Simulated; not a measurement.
# Er2As4Cu2H, PBE: a self-consistent calculation at fixed positions

Program: an electronic-structure code (development build), plane waves with its own PAW datasets. The cell is a crystal's, with a point defect. It was generated, and needn't be a real material.

## Input

Lengths are in Å, energies in eV and positions fractional. Keys for the starting density, mixing and convergence are left out.

```yaml
crystal:
  lattice:
    - [3.810938, -0.104928, -0.087782]
    - [-0.104928, 3.873054, 0.048805]
    - [-0.222622, 0.123773, 10.285153]
  atoms:
    - { symbol: Er, position: [0.233488, 0.268774, 0.224614] }
    - { symbol: Er, position: [0.715204, 0.762932, 0.759476] }
    - { symbol: As, position: [0.784445, 0.229126, 0.016353] }
    - { symbol: As, position: [0.237828, 0.74326, 0.996284] }
    - { symbol: As, position: [0.759221, 0.756261, 0.344302] }
    - { symbol: As, position: [0.22421, 0.235553, 0.674474] }
    - { symbol: Cu, position: [0.755362, 0.335461, 0.491247] }
    - { symbol: Cu, position: [0.280216, 0.72785, 0.503533] }
    - { symbol: H, position: [0.75323, 0.728821, 0.04096] }
kpoints:
  mp_grid: { grid: [5, 5, 2], shift: [0.0, 0.0, 0.0] }
magnetization:
  spin_polarized: false
scf:
  occupations: { method: fermi_dirac }
  lower_state_search: "off"
hamiltonian:
  pseudopotentials: { kind: paw }
  xc: pbe
basis:
  ecutwfc: 420
```

## Result

- Free energy: -56866.1473 eV per cell, -6318.4608 eV per atom (its zero depends on the PAW datasets)
- Energy extrapolated to zero smearing: -56865.6100 eV per cell
- Valence electrons: 143
- k-points at the start of the run: 26
- Spin: not polarised

Electrons near each atom are the smooth valence density's integral over a sphere (radii in Å: Er 1.40, As 1.40, Cu 1.40, H 0.66). The spheres may overlap, only waves up to 11 Å⁻¹ are summed, and the values aren't ionic charges.

| Atom | Electrons |
|---|---|
| Er 1 | 20.08 |
| Er 2 | 20.08 |
| As 3 | 14.24 |
| As 4 | 14.18 |
| As 5 | 14.36 |
| As 6 | 14.23 |
| Cu 7 | 18.76 |
| Cu 8 | 18.65 |
| H 9 | 0.63 |

Long-wave Fourier components of the smooth valence density, as the integral over the cell of the density times exp(-iG·r), in electrons:

| h k l | d, Å | Re | Im |
|---|---|---|---|
| 0 0 1 | 10.275 | -17.4 | -0.89 |
| 0 0 2 | 5.138 | 11.8 | -3.51 |
| 0 1 0 | 3.868 | -8.61 | 2.96 |
| 1 0 0 | 3.804 | 1.54 | 0.56 |
| 0 1 1 | 3.647 | -4.84 | -0.05 |
| 1 0 -1 | 3.619 | 14.2 | 1.75 |
| 0 1 -1 | 3.593 | 25.1 | -8.05 |
| 1 0 1 | 3.518 | -4.99 | -7.02 |
| 0 0 3 | 3.425 | 2.56 | -9.95 |
| 0 1 2 | 3.124 | -33.6 | 3.57 |
| 1 0 -2 | 3.123 | 24.9 | 3.92 |
| 0 1 -2 | 3.057 | 15.2 | 4.88 |
| 1 0 2 | 2.995 | -21.9 | 0.07 |
| 1 -1 0 | 2.788 | 2.23 | 8.26 |

This state isn't known to be the ground state. Spin polarisation was switched off, and a magnetic state may lie much lower.
